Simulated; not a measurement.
# Be2Br2, PBE: a self-consistent calculation at fixed positions

Program: an electronic-structure code (development build), plane waves with its own PAW datasets. The cell is disordered. It was generated, and needn't be a real material.

## Input

Lengths are in Å, energies in eV and positions fractional. Keys for the starting density, mixing and convergence are left out.

```yaml
crystal:
  lattice:
    - [4.38899, 0.322756, 0.623451]
    - [-0.014306, 3.97475, 0.069459]
    - [-0.080864, -0.594997, 4.994683]
  atoms:
    - { symbol: Be, position: [0.989901, 0.600924, 0.733114] }
    - { symbol: Be, position: [0.625586, 0.61338, 0.388895] }
    - { symbol: Br, position: [0.853667, 0.105238, 0.090844] }
    - { symbol: Br, position: [0.406165, 0.121251, 0.711394] }
kpoints:
  mp_grid: { grid: [4, 5, 4], shift: [0.5, 0.0, 0.0] }
magnetization:
  spin_polarized: false
scf:
  occupations: { method: fermi_dirac }
  lower_state_search: "off"
hamiltonian:
  pseudopotentials: { kind: paw }
  xc: pbe
basis:
  ecutwfc: 420
```

## Result

- Free energy: -5749.5183 eV per cell, -1437.3796 eV per atom (its zero depends on the PAW datasets)
- Energy extrapolated to zero smearing: -5749.5013 eV per cell
- Valence electrons: 18
- k-points at the start of the run: 40
- Spin: not polarised

Electrons near each atom are the smooth valence density's integral over a sphere (radii in Å: Be 1.31, Br 1.40). The spheres may overlap, only waves up to 11 Å⁻¹ are summed, and the values aren't ionic charges.

| Atom | Electrons |
|---|---|
| Be 1 | 1.30 |
| Be 2 | 1.28 |
| Br 3 | 6.10 |
| Br 4 | 6.08 |

Long-wave Fourier components of the smooth valence density, as its integral over the cell times exp(-iG·r), in electrons:

| h k l | d, Å | Re | Im |
|---|---|---|---|
| 0 0 1 | 4.967 | 1.88 | 2.62 |
| 1 0 0 | 4.400 | -0.62 | 1.97 |
| 0 1 0 | 3.941 | 5.09 | -4.47 |
| 1 0 1 | 3.515 | 6.43 | -0.86 |
| 0 1 -1 | 3.267 | 1.13 | -2.16 |
| 1 0 -1 | 3.109 | -0.85 | 4.92 |
| 1 1 0 | 3.067 | -0.59 | 1.00 |
| 0 1 1 | 2.934 | 2.45 | -0.71 |
| 1 -1 0 | 2.820 | -0.46 | -0.38 |
| 1 -1 1 | 2.637 | 3.23 | 1.82 |
| 1 1 1 | 2.609 | 2.10 | -2.71 |
| 1 1 -1 | 2.609 | 2.62 | 3.85 |
| 0 0 2 | 2.483 | -0.84 | -2.52 |
| 1 -1 -1 | 2.302 | -2.15 | 2.04 |

This state isn't known to be the ground state.
